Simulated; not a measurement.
# Ag4Se6Te2, PBE: a self-consistent calculation at fixed positions

Program: an electronic-structure code (development build), plane waves with its own PAW datasets. The cell is a known structure type with other elements put in, then strained and with its atoms displaced. It was generated, and needn't be a real material.

## Input

Lengths are in Å, energies in eV and positions fractional. Keys for the starting density, mixing and convergence are left out.

```yaml
crystal:
  lattice:
    - [3.516481, 6.022117, -0.00421]
    - [3.570208, -6.053623, -0.028172]
    - [3.358841, -0.029293, -7.379116]
  atoms:
    - { symbol: Ag, position: [0.47068, 0.924109, 0.876927] }
    - { symbol: Ag, position: [0.920086, 0.472115, 0.369812] }
    - { symbol: Se, position: [0.819293, 0.073122, 0.568758] }
    - { symbol: Se, position: [0.06246, 0.829535, 0.055188] }
    - { symbol: Ag, position: [0.156898, 0.273899, 0.896984] }
    - { symbol: Ag, position: [0.288469, 0.176745, 0.416822] }
    - { symbol: Te, position: [0.615017, 0.824497, 0.381742] }
    - { symbol: Te, position: [0.792827, 0.601322, 0.917088] }
    - { symbol: Se, position: [0.723073, 0.23464, 0.019727] }
    - { symbol: Se, position: [0.200399, 0.735178, 0.517126] }
    - { symbol: Se, position: [0.520048, 0.406101, 0.609909] }
    - { symbol: Se, position: [0.433673, 0.507684, 0.08688] }
kpoints:
  mp_grid: { grid: [3, 3, 3], shift: [0.0, 0.0, 0.5] }
magnetization:
  spin_polarized: false
scf:
  occupations: { method: fermi_dirac }
  lower_state_search: "off"
hamiltonian:
  pseudopotentials: { kind: paw }
  xc: pbe
basis:
  ecutwfc: 420
```

## Result

- Free energy: -77135.6181 eV per cell, -6427.9682 eV per atom (its zero depends on the PAW datasets)
- Energy extrapolated to zero smearing: -77135.6113 eV per cell
- Valence electrons: 204
- k-points at the start of the run: 14
- Spin: not polarised

Electrons near each atom are the smooth valence density's integral over a sphere (radii in Å: Ag 1.40, Se 1.40, Te 1.40). The spheres may overlap, only waves up to 11 Å⁻¹ are summed, and the values aren't ionic charges.

| Atom | Electrons |
|---|---|
| Ag 1 | 17.99 |
| Ag 2 | 18.02 |
| Se 3 | 14.96 |
| Se 4 | 15.08 |
| Ag 5 | 17.92 |
| Ag 6 | 17.94 |
| Te 7 | 13.93 |
| Te 8 | 14.39 |
| Se 9 | 15.17 |
| Se 10 | 14.94 |
| Se 11 | 14.91 |
| Se 12 | 15.21 |

Long-wave Fourier components of the smooth valence density, as its integral over the cell times exp(-iG·r), in electrons:

| h k l | d, Å | Re | Im |
|---|---|---|---|
| 0 0 1 | 7.364 | 2.84 | 1.43 |
| 1 -1 0 | 6.038 | -2.00 | -6.76 |
| 0 1 0 | 5.695 | -7.82 | -8.08 |
| 1 0 0 | 5.665 | -9.00 | 0.27 |
| 0 1 1 | 5.632 | 2.31 | 11.8 |
| 1 0 1 | 5.587 | -0.83 | -5.37 |
| 1 -1 -1 | 4.678 | 9.58 | -6.89 |
| 1 -1 1 | 4.660 | -2.20 | -4.11 |
| 0 1 -1 | 3.863 | -11.4 | -8.07 |
| 1 0 -1 | 3.858 | -0.70 | 12.1 |
| 0 1 2 | 3.804 | 5.72 | 5.97 |
| 1 0 2 | 3.785 | 12.6 | 4.96 |
| 0 0 2 | 3.682 | 65.8 | 29.4 |
| 1 1 1 | 3.542 | 3.83 | -3.37 |

This state isn't known to be the ground state.
